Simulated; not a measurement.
# EuP2Mn2, HSE06: a self-consistent calculation at fixed positions

Program: an electronic-structure code (development build), plane waves with its own PAW datasets. The cell is strained, with displaced atoms. It was generated, and needn't be a real material.

## Input

Lengths are in Å, energies in eV and positions fractional. Keys for the starting density, mixing and convergence are left out.

```yaml
crystal:
  lattice:
    - [2.085229, 3.613615, 0.078526]
    - [-2.103771, 3.62432, 0.091857]
    - [-0.022633, 0.167015, 7.340623]
  atoms:
    - { symbol: Eu, position: [0.974505, 0.063981, 0.961791], spin: 7.0 }
    - { symbol: P, position: [0.415894, 0.273654, 0.246232] }
    - { symbol: P, position: [0.626437, 0.698483, 0.725281] }
    - { symbol: Mn, position: [0.361531, 0.306219, 0.604471], spin: -4.5 }
    - { symbol: Mn, position: [0.676249, 0.651165, 0.398662], spin: 4.5 }
kpoints:
  mp_grid: { grid: [3, 3, 1], shift: [0, 0, 0] }
magnetization:
  spin_polarized: true
scf:
  occupations: { method: fermi_dirac }
hamiltonian:
  pseudopotentials: { kind: paw }
  xc: hse06
basis:
  ecutwfc: 420
```

## Result

The hybrid ran on the mesh above. Its free energy and density were then corrected to a 5×5×3 mesh, by adding the change that a PBE run showed between the two meshes.

- Free energy: -18081.1835 eV per cell, -3616.2367 eV per atom (its zero depends on the PAW datasets)
- Valence electrons: 57
- k-points at the start of the run: 5
- Spin: collinear
- Total spin moment of the cell: about 6.9 μB

Electrons near each atom are the smooth valence density's integral over a sphere (radii in Å: Eu 1.40, P 1.39, Mn 1.40). The spheres may overlap, only waves up to 11 Å⁻¹ are summed, and the values aren't ionic charges. The spin moments are the program's own, from other spheres that don't overlap.

| Atom | Electrons | Spin moment, μB |
|---|---|---|
| Eu 1 | 14.87 | 6.84 |
| P 2 | 4.54 | -0.02 |
| P 3 | 4.77 | -0.04 |
| Mn 4 | 14.10 | -4.09 |
| Mn 5 | 14.06 | 4.15 |

Long-wave Fourier components of the smooth valence density, as its integral over the cell times exp(-iG·r), in electrons:

| h k l | d, Å | Re | Im |
|---|---|---|---|
| 0 0 1 | 7.335 | -8.07 | 3.71 |
| 0 0 2 | 3.667 | 11.2 | 4.22 |
| 0 1 0 | 3.632 | -1.32 | -5.96 |
| 1 0 0 | 3.617 | -5.37 | 3.86 |
| 1 1 0 | 3.616 | -2.07 | -2.80 |
| 1 1 1 | 3.304 | 11.7 | 0.13 |
| 0 1 1 | 3.293 | 25.7 | -0.04 |
| 1 0 1 | 3.267 | 27.4 | 1.58 |
| 1 0 -1 | 3.221 | 11.8 | -1.28 |
| 0 1 -1 | 3.219 | 9.16 | -6.70 |
| 1 1 -1 | 3.185 | 24.9 | -3.78 |
| 1 1 2 | 2.636 | 22.7 | 2.17 |
| 0 1 2 | 2.618 | -8.87 | -1.18 |
| 1 0 2 | 2.599 | -8.79 | 7.72 |

This state isn't known to be the ground state.
